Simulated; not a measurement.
# Yb2Se2Zr4F22, r2SCAN +U: a self-consistent calculation at fixed positions

Program: an electronic-structure code (development build), plane waves with its own PAW datasets. The cell is a slab in vacuum. It was generated, and needn't be a real material.

## Input

Lengths are in Å, energies in eV and positions fractional. Keys for the starting density, mixing and convergence are left out.

```yaml
crystal:
  lattice:
    - [5.849406, 0.0, 0.0]
    - [-2.883254, 7.424209, 0.0]
    - [0.0, 0.0, 21.067572]
  atoms:
    - { symbol: Yb, position: [0.092323, 0.936803, 0.072685], spin: 1.0 }
    - { symbol: Yb, position: [0.270734, 0.759289, 0.328633], spin: 1.0 }
    - { symbol: Se, position: [0.049256, 0.433978, 0.084715] }
    - { symbol: Se, position: [0.227345, 0.205278, 0.332635] }
    - { symbol: Zr, position: [0.672903, 0.06551, 0.212176] }
    - { symbol: Zr, position: [0.892164, 0.879623, 0.45805] }
    - { symbol: Zr, position: [0.643978, 0.588862, 0.196812] }
    - { symbol: Zr, position: [0.812169, 0.389393, 0.453472] }
    - { symbol: F, position: [0.657415, 0.343848, 0.206365] }
    - { symbol: F, position: [0.829489, 0.135315, 0.458236] }
    - { symbol: F, position: [0.49093, 0.810517, 0.236426] }
    - { symbol: F, position: [0.696041, 0.581647, 0.503501] }
    - { symbol: F, position: [0.797177, 0.872411, 0.163304] }
    - { symbol: F, position: [0.00154, 0.654913, 0.394848] }
    - { symbol: F, position: [0.366284, 0.555342, 0.140066] }
    - { symbol: F, position: [0.539291, 0.31325, 0.391817] }
    - { symbol: F, position: [0.774553, 0.372607, 0.002601] }
    - { symbol: F, position: [0.955344, 0.139798, 0.267369] }
    - { symbol: F, position: [0.381384, 0.993534, 0.132931] }
    - { symbol: F, position: [0.585556, 0.764944, 0.391286] }
    - { symbol: F, position: [0.736304, 0.877461, 0.005459] }
    - { symbol: F, position: [0.970952, 0.684282, 0.261533] }
    - { symbol: F, position: [0.230369, 0.287096, 0.018529] }
    - { symbol: F, position: [0.456296, 0.088622, 0.284592] }
    - { symbol: F, position: [0.228851, 0.687211, 0.025091] }
    - { symbol: F, position: [0.418401, 0.487331, 0.269325] }
    - { symbol: F, position: [0.866817, 0.586741, 0.128416] }
    - { symbol: F, position: [0.109411, 0.412958, 0.376767] }
    - { symbol: F, position: [0.921005, 0.184692, 0.124831] }
    - { symbol: F, position: [0.075679, 0.987797, 0.38747] }
kpoints:
  mp_grid: { grid: [4, 3, 1], shift: [0.0, 0.5, 0.0] }
magnetization:
  spin_polarized: true
scf:
  occupations: { method: fermi_dirac }
hamiltonian:
  pseudopotentials: { kind: paw }
  xc: r2scan
  hubbard: { projectors: atomic, sites: [{ species: Yb, l: f, u_eff: 4.45 }] }
basis:
  ecutwfc: 500
```

## Result

- Free energy: -73177.7528 eV per cell, -2439.2584 eV per atom (its zero depends on the PAW datasets)
- Energy extrapolated to zero smearing: -73177.6033 eV per cell
- Valence electrons: 282
- k-points at the start of the run: 7
- Spin: collinear

Electrons near each atom are the smooth valence density's integral over a sphere (radii in Å: Yb 1.40, Se 1.40, Zr 1.40, F 0.96). The spheres may overlap, only waves up to 11 Å⁻¹ are summed, and the values aren't ionic charges. The spin moments are the program's own, from other spheres that don't overlap.

| Atom | Electrons | Spin moment, μB |
|---|---|---|
| Yb 1 | 21.98 | 0.00 |
| Yb 2 | 22.28 | -0.09 |
| Se 3 | 14.51 | 0.24 |
| Se 4 | 15.02 | 0.84 |
| Zr 5 | 10.16 | 0.07 |
| Zr 6 | 10.15 | 0.39 |
| Zr 7 | 10.38 | 0.02 |
| Zr 8 | 10.02 | 0.38 |
| F 9 | 6.79 | 0.00 |
| F 10 | 6.77 | 0.01 |
| F 11 | 6.82 | 0.00 |
| F 12 | 6.71 | 0.00 |
| F 13 | 6.77 | 0.00 |
| F 14 | 6.79 | 0.02 |
| F 15 | 6.77 | 0.01 |
| F 16 | 6.77 | 0.08 |
| F 17 | 6.49 | 0.00 |
| F 18 | 6.81 | 0.07 |
| F 19 | 6.77 | 0.00 |
| F 20 | 6.74 | 0.03 |
| F 21 | 6.62 | -0.02 |
| F 22 | 6.75 | 0.00 |
| F 23 | 6.55 | 0.15 |
| F 24 | 6.78 | 0.07 |
| F 25 | 6.57 | 0.03 |
| F 26 | 6.76 | 0.04 |
| F 27 | 6.80 | 0.03 |
| F 28 | 6.70 | 0.12 |
| F 29 | 6.71 | 0.02 |
| F 30 | 6.86 | 0.09 |

Long-wave Fourier components of the smooth valence density, as its integral over the cell times exp(-iG·r), in electrons:

| h k l | d, Å | Re | Im |
|---|---|---|---|
| 0 0 1 | 21.068 | 9.02 | -176 |
| 0 0 2 | 10.534 | 2.70 | 2.62 |
| 0 1 0 | 7.424 | 3.49 | 15.6 |
| 0 0 3 | 7.022 | 19.7 | -56.3 |
| 0 1 1 | 7.002 | 15.9 | -6.00 |
| 0 1 -1 | 7.002 | -7.24 | 6.02 |
| 0 1 2 | 6.068 | -4.02 | -3.81 |
| 0 1 -2 | 6.068 | -6.76 | -4.51 |
| 1 0 0 | 5.453 | 32.2 | -2.82 |
| 1 -1 0 | 5.432 | 0.51 | -4.48 |
| 1 0 1 | 5.279 | -1.12 | -16.3 |
| 1 0 -1 | 5.279 | 26.5 | -6.86 |
| 0 0 4 | 5.267 | -6.46 | -17.8 |
| 1 -1 1 | 5.260 | -2.58 | 11.1 |

This state isn't known to be the ground state.
